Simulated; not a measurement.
# Pt2Ge2, LDA: a self-consistent calculation at fixed positions

Program: an electronic-structure code (development build), plane waves with its own PAW datasets. The cell is a known structure type with other elements put in, then strained and with its atoms displaced. It was generated, and needn't be a real material.

## Input

Lengths are in Å, energies in eV and positions fractional. Keys for the starting density, mixing and convergence are left out.

```yaml
crystal:
  lattice:
    - [1.959273, 3.31912, -0.014151]
    - [-1.911603, 3.291598, -0.015198]
    - [0.001388, -0.02245, 5.159903]
  atoms:
    - { symbol: Pt, position: [0.98323, 0.98279, 0.984752] }
    - { symbol: Pt, position: [0.984417, 0.998314, 0.484946] }
    - { symbol: Ge, position: [0.366607, 0.309797, 0.234457] }
    - { symbol: Ge, position: [0.667311, 0.661044, 0.747357] }
kpoints:
  mp_grid: { grid: [5, 5, 4], shift: [0.0, 0.0, 0.5] }
magnetization:
  spin_polarized: false
scf:
  occupations: { method: fermi_dirac }
  lower_state_search: "off"
hamiltonian:
  pseudopotentials: { kind: paw }
  xc: lda
basis:
  ecutwfc: 420
```

## Result

- Free energy: -32923.1176 eV per cell, -8230.7794 eV per atom (its zero depends on the PAW datasets)
- Energy extrapolated to zero smearing: -32923.0977 eV per cell
- Valence electrons: 64
- k-points at the start of the run: 50
- Spin: not polarised

Electrons near each atom are the smooth valence density's integral over a sphere (radii in Å: Pt 1.40, Ge 1.40). The spheres may overlap, only waves up to 11 Å⁻¹ are summed, and the values aren't ionic charges.

| Atom | Electrons |
|---|---|
| Pt 1 | 17.41 |
| Pt 2 | 17.34 |
| Ge 3 | 13.21 |
| Ge 4 | 13.20 |

Long-wave Fourier components of the smooth valence density, as its integral over the cell times exp(-iG·r), in electrons:

| h k l | d, Å | Re | Im |
|---|---|---|---|
| 0 0 1 | 5.160 | 0.96 | 0.07 |
| 1 0 0 | 3.361 | 11.8 | 3.73 |
| 0 1 0 | 3.319 | 14.4 | 0.55 |
| 1 1 0 | 3.305 | 13.9 | 3.94 |
| 1 0 -1 | 2.821 | 14.4 | -2.31 |
| 1 0 1 | 2.811 | -15.4 | 0.85 |
| 0 1 -1 | 2.798 | 16.2 | 1.54 |
| 1 1 -1 | 2.794 | -16.8 | 2.26 |
| 0 1 1 | 2.785 | -16.7 | -1.49 |
| 1 1 1 | 2.772 | 15.7 | 1.71 |
| 0 0 2 | 2.580 | 0.82 | 1.53 |
| 1 0 -2 | 2.050 | 22.7 | -3.28 |
| 1 0 2 | 2.043 | 20.3 | 3.88 |
| 1 1 -2 | 2.042 | 18.8 | -1.10 |

This state isn't known to be the ground state.
